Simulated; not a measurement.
# O8Cr2Hg2, PBE: a self-consistent calculation at fixed positions

Program: an electronic-structure code (development build), plane waves with its own PAW datasets. The cell is disordered. It was generated, and needn't be a real material.

## Input

Lengths are in Å, energies in eV and positions fractional. Keys for the starting density, mixing and convergence are left out.

```yaml
crystal:
  lattice:
    - [5.749447, 0.814411, 0.74512]
    - [1.087691, 6.021081, -0.631787]
    - [-0.299771, 1.8248, 4.788006]
  atoms:
    - { symbol: O, position: [0.239058, 0.95182, 0.676989] }
    - { symbol: O, position: [0.507097, 0.323119, 0.133156] }
    - { symbol: O, position: [0.244916, 0.324416, 0.741009] }
    - { symbol: O, position: [0.89925, 0.194817, 0.649373] }
    - { symbol: O, position: [0.812595, 0.376484, 0.940728] }
    - { symbol: O, position: [0.241056, 0.621481, 0.84538] }
    - { symbol: O, position: [0.885743, 0.940727, 0.167205] }
    - { symbol: O, position: [0.533221, 0.650451, 0.98893] }
    - { symbol: Cr, position: [0.296088, 0.007779, 0.167825] }
    - { symbol: Cr, position: [0.050575, 0.492822, 0.291837] }
    - { symbol: Hg, position: [0.541644, 0.525474, 0.488113] }
    - { symbol: Hg, position: [0.829561, 0.810151, 0.677009] }
kpoints:
  mp_grid: { grid: [3, 3, 4], shift: [0.0, 0.0, 0.0] }
magnetization:
  spin_polarized: false
scf:
  occupations: { method: fermi_dirac }
  lower_state_search: "off"
hamiltonian:
  pseudopotentials: { kind: paw }
  xc: pbe
basis:
  ecutwfc: 420
```

## Result

- Free energy: -38887.9690 eV per cell, -3240.6641 eV per atom (its zero depends on the PAW datasets)
- Energy extrapolated to zero smearing: -38887.6363 eV per cell
- Valence electrons: 116
- k-points at the start of the run: 19
- Spin: not polarised

Electrons near each atom are the smooth valence density's integral over a sphere (radii in Å: O 0.95, Cr 1.40, Hg 1.40). The spheres may overlap, only waves up to 11 Å⁻¹ are summed, and the values aren't ionic charges.

| Atom | Electrons |
|---|---|
| O 1 | 5.24 |
| O 2 | 5.26 |
| O 3 | 5.28 |
| O 4 | 5.26 |
| O 5 | 5.20 |
| O 6 | 5.27 |
| O 7 | 5.28 |
| O 8 | 5.29 |
| Cr 9 | 12.43 |
| Cr 10 | 12.52 |
| Hg 11 | 18.40 |
| Hg 12 | 18.33 |

Long-wave Fourier components of the smooth valence density, as its integral over the cell times exp(-iG·r), in electrons:

| h k l | d, Å | Re | Im |
|---|---|---|---|
| 0 1 0 | 5.730 | -14.4 | 10.6 |
| 1 0 0 | 5.586 | 0.39 | 1.11 |
| 0 0 1 | 4.976 | -7.36 | 4.68 |
| 1 1 0 | 4.713 | 3.60 | -3.78 |
| 0 1 1 | 4.248 | 0.14 | -2.19 |
| 1 1 1 | 3.865 | -9.34 | 0.83 |
| 1 0 1 | 3.796 | -10.6 | -3.69 |
| 1 0 -1 | 3.640 | 10.6 | -13.2 |
| 1 -1 0 | 3.535 | 19.9 | -5.29 |
| 0 1 -1 | 3.404 | 18.0 | -8.35 |
| 1 1 -1 | 3.103 | 2.86 | -5.52 |
| 1 -1 -1 | 3.043 | -6.25 | -16.7 |
| 1 2 0 | 2.900 | -14.1 | -6.52 |
| 0 2 0 | 2.865 | 17.5 | 9.65 |

This state isn't known to be the ground state.
